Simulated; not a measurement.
# V2Na2F4O4, r2SCAN: a self-consistent calculation at fixed positions

Program: an electronic-structure code (development build), plane waves with its own PAW datasets. The cell is strained, with displaced atoms. It was generated, and needn't be a real material.

## Input

Lengths are in Å, energies in eV and positions fractional. Keys for the starting density, mixing and convergence are left out.

```yaml
crystal:
  lattice:
    - [6.46615511, -0.013479, -0.00346617]
    - [-0.00767175, 3.74049026, 0.04351682]
    - [-2.54667034, 0.08628418, 6.92967882]
  atoms:
    - { symbol: V, position: [0.3592572, 0.25298688, 0.27734726] }
    - { symbol: V, position: [0.64378878, 0.76217659, 0.71184113] }
    - { symbol: Na, position: [0.13604169, 0.25187039, 0.71339855] }
    - { symbol: Na, position: [0.86791385, 0.76283891, 0.29557549] }
    - { symbol: F, position: [0.10942607, 0.25450019, 0.37948898] }
    - { symbol: F, position: [0.88158578, 0.74819063, 0.62329114] }
    - { symbol: F, position: [0.63337603, 0.26515821, 0.26125914] }
    - { symbol: F, position: [0.34825625, 0.75313633, 0.73845526] }
    - { symbol: O, position: [0.60004359, 0.26056471, 0.64406372] }
    - { symbol: O, position: [0.40481868, 0.75533243, 0.36370343] }
    - { symbol: O, position: [0.21486957, 0.24377614, 0.06233961] }
    - { symbol: O, position: [0.78239533, 0.7439655, 0.94032515] }
kpoints:
  mp_grid: { grid: [3, 5, 3], shift: [0.5, 0.0, 0.5] }
magnetization:
  spin_polarized: false
scf:
  occupations: { method: fermi_dirac }
  lower_state_search: "off"
hamiltonian:
  pseudopotentials: { kind: paw }
  xc: r2scan
basis:
  ecutwfc: 500
```

## Result

- Free energy: -14335.5860 eV per cell, -1194.6322 eV per atom (its zero depends on the PAW datasets)
- Energy extrapolated to zero smearing: -14335.5860 eV per cell
- Valence electrons: 96
- k-points at the start of the run: 23
- Spin: not polarised

Electrons near each atom are the smooth valence density's integral over a sphere (radii in Å: V 1.40, Na 1.40, F 0.96, O 0.95). The spheres may overlap, only waves up to 11 Å⁻¹ are summed, and the values aren't ionic charges.

| Atom | Electrons |
|---|---|
| V 1 | 14.05 |
| V 2 | 13.69 |
| Na 3 | 8.29 |
| Na 4 | 8.26 |
| F 5 | 6.73 |
| F 6 | 6.75 |
| F 7 | 6.75 |
| F 8 | 6.72 |
| O 9 | 5.66 |
| O 10 | 5.64 |
| O 11 | 5.79 |
| O 12 | 5.68 |

Long-wave Fourier components of the smooth valence density, as its integral over the cell times exp(-iG·r), in electrons:

| h k l | d, Å | Re | Im |
|---|---|---|---|
| 0 0 1 | 6.927 | -16.3 | 0.17 |
| 1 0 0 | 6.068 | -8.36 | -0.08 |
| 1 0 -1 | 5.629 | 11.4 | -1.35 |
| 1 0 1 | 3.939 | -7.13 | -0.29 |
| 0 1 0 | 3.740 | 0.18 | 0.00 |
| 1 0 -2 | 3.589 | 7.13 | -0.24 |
| 0 0 2 | 3.463 | -34.4 | -0.41 |
| 0 1 1 | 3.323 | -19.1 | -0.62 |
| 0 1 -1 | 3.259 | 18.9 | -1.40 |
| 2 0 -1 | 3.217 | -25.5 | 2.48 |
| 1 1 0 | 3.190 | -25.2 | 0.39 |
| 1 -1 0 | 3.178 | 25.6 | -0.32 |
| 1 -1 -1 | 3.137 | 15.3 | 0.49 |
| 1 1 -1 | 3.094 | -14.8 | 0.63 |

This state isn't known to be the ground state.
